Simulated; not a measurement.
# La2Co2As2O2, r2SCAN: a self-consistent calculation at fixed positions

Program: an electronic-structure code (development build), plane waves with its own PAW datasets. The cell is a known structure type with other elements put in, at an estimated volume. It was generated, and needn't be a real material.

## Input

Lengths are in Å, energies in eV and positions fractional. Keys for the starting density, mixing and convergence are left out.

```yaml
crystal:
  lattice:
    - [4.07323109, 0.0, 0.0]
    - [0.0, 4.07323109, 0.0]
    - [0.0, 0.0, 9.05752553]
  atoms:
    - { symbol: La, position: [0.25, 0.25, 0.1365], spin: 0.0 }
    - { symbol: La, position: [0.75, 0.75, 0.8635], spin: 0.0 }
    - { symbol: Co, position: [0.75, 0.25, 0.5], spin: 3.0 }
    - { symbol: Co, position: [0.25, 0.75, 0.5], spin: -3.0 }
    - { symbol: As, position: [0.25, 0.25, 0.6625], spin: 0.0 }
    - { symbol: As, position: [0.75, 0.75, 0.3375], spin: 0.0 }
    - { symbol: O, position: [0.75, 0.25, 0.0], spin: 0.0 }
    - { symbol: O, position: [0.25, 0.75, 0.0], spin: 0.0 }
kpoints:
  mp_grid: { grid: [5, 5, 2], shift: [0.5, 0.5, 0.0] }
magnetization:
  spin_polarized: true
  magnetic_field: 5.74
scf:
  occupations: { method: fermi_dirac }
hamiltonian:
  pseudopotentials: { kind: paw }
  xc: r2scan
basis:
  ecutwfc: 500
```

## Result

- Free energy: -33668.7353 eV per cell, -4208.5919 eV per atom (its zero depends on the PAW datasets)
- Energy extrapolated to zero smearing: -33668.6919 eV per cell
- Valence electrons: 98
- k-points at the start of the run: 26 (the crystal's symmetry wasn't imposed)
- Spin: collinear
- Total spin moment of the cell: about 0.5 μB

Electrons near each atom are the smooth valence density's integral over a sphere (radii in Å: La 1.40, Co 1.39, As 1.40, O 0.95). The spheres may overlap, only waves up to 11 Å⁻¹ are summed, and the values aren't ionic charges. The spin moments are the program's own, from other spheres that don't overlap.

| Atom | Electrons | Spin moment, μB |
|---|---|---|
| La 1 | 8.21 | 0.00 |
| La 2 | 8.21 | 0.00 |
| Co 3 | 16.38 | 2.02 |
| Co 4 | 16.41 | -1.69 |
| As 5 | 14.23 | 0.06 |
| As 6 | 14.23 | 0.06 |
| O 7 | 5.74 | 0.00 |
| O 8 | 5.74 | 0.01 |

Long-wave Fourier components of the smooth valence density, as its integral over the cell times exp(-iG·r), in electrons:

| h k l | d, Å | Re | Im |
|---|---|---|---|
| 0 0 1 | 9.057 | -23.3 | 0.00 |
| 0 0 2 | 4.529 | 27.0 | 0.00 |
| 0 1 1 | 3.715 | 11.3 | -0.01 |
| 0 1 -1 | 3.715 | -11.3 | -0.01 |
| 1 0 1 | 3.715 | 11.3 | 0.01 |
| 1 0 -1 | 3.715 | -11.3 | 0.01 |
| 0 1 2 | 3.029 | -26.2 | 0.02 |
| 0 1 -2 | 3.029 | 26.1 | 0.04 |
| 1 0 2 | 3.029 | -26.2 | -0.02 |
| 1 0 -2 | 3.029 | 26.1 | -0.04 |
| 0 0 3 | 3.019 | -2.56 | 0.00 |
| 1 1 0 | 2.880 | 6.40 | 0.00 |
| 1 -1 0 | 2.880 | -6.42 | 0.04 |
| 1 1 1 | 2.745 | -9.89 | 0.00 |

This state isn't known to be the ground state.
